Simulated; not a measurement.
# Ru2Zn6, PBE with spin-orbit coupling: a self-consistent calculation at fixed positions

Program: an electronic-structure code (development build), plane waves with its own PAW datasets. The cell matches entry 7007706 of the Crystallography Open Database, at 1.021 times its volume per atom.

## Input

Lengths are in Å, energies in eV and positions fractional. Keys for the starting density, mixing and convergence are left out.

```yaml
crystal:
  lattice:
    - [0.0, 3.794826, 0.0]
    - [3.794826, 0.0, 0.0]
    - [1.897413, 1.897413, -7.82883]
  atoms:
    - { symbol: Ru, position: [0.11755, 0.11755, 0.7649] }
    - { symbol: Ru, position: [0.88245, 0.88245, 0.2351] }
    - { symbol: Zn, position: [0.5, 0.0, 0.0] }
    - { symbol: Zn, position: [0.0, 0.5, 0.0] }
    - { symbol: Zn, position: [0.75, 0.25, 0.5] }
    - { symbol: Zn, position: [0.25, 0.75, 0.5] }
    - { symbol: Zn, position: [0.62872, 0.62872, 0.74256] }
    - { symbol: Zn, position: [0.37128, 0.37128, 0.25744] }
kpoints:
  mp_grid: { grid: [5, 5, 3], shift: [0.5, 0.5, 0.5] }
magnetization:
  noncollinear: true
  spin_orbit: true
scf:
  occupations: { method: fermi_dirac }
hamiltonian:
  pseudopotentials: { kind: paw_fr }
  xc: pbe
basis:
  ecutwfc: 420
```

## Result

- Free energy: -31676.2177 eV per cell, -3959.5272 eV per atom (its zero depends on the PAW datasets)
- Energy extrapolated to zero smearing: -31676.1652 eV per cell
- Valence electrons: 104
- k-points at the start of the run: 24
- Spin: spinor wavefunctions, with every site's spin moment under 0.01 μB

Electrons near each atom are the smooth valence density's integral over a sphere (radii in Å: Ru 1.40, Zn 1.40). The spheres may overlap, only waves up to 11 Å⁻¹ are summed, and the values aren't ionic charges.

| Atom | Electrons |
|---|---|
| Ru 1 | 15.15 |
| Ru 2 | 15.15 |
| Zn 3 | 11.62 |
| Zn 4 | 11.62 |
| Zn 5 | 11.51 |
| Zn 6 | 11.51 |
| Zn 7 | 11.52 |
| Zn 8 | 11.52 |

Long-wave Fourier components of the smooth valence density, as the integral over the cell of the density times exp(-iG·r), in electrons:

| h k l | d, Å | Re | Im |
|---|---|---|---|
| 0 0 1 | 7.829 | 1.69 | 0.00 |
| 0 0 2 | 3.914 | -4.03 | 0.00 |
| 0 1 0 | 3.688 | 4.00 | 0.00 |
| 0 1 1 | 3.688 | 4.00 | 0.00 |
| 1 0 0 | 3.688 | 4.00 | 0.00 |
| 1 0 1 | 3.688 | 4.00 | 0.00 |
| 0 1 2 | 3.069 | 1.03 | 0.00 |
| 0 1 -1 | 3.069 | 1.03 | 0.00 |
| 1 0 2 | 3.069 | 1.03 | 0.00 |
| 1 0 -1 | 3.069 | 1.03 | 0.00 |
| 1 1 1 | 2.683 | 1.42 | 0.00 |
| 1 -1 0 | 2.683 | 1.42 | 0.00 |
| 0 0 3 | 2.610 | -2.52 | 0.00 |
| 1 1 0 | 2.538 | 0.77 | 0.00 |

This state isn't known to be the ground state.
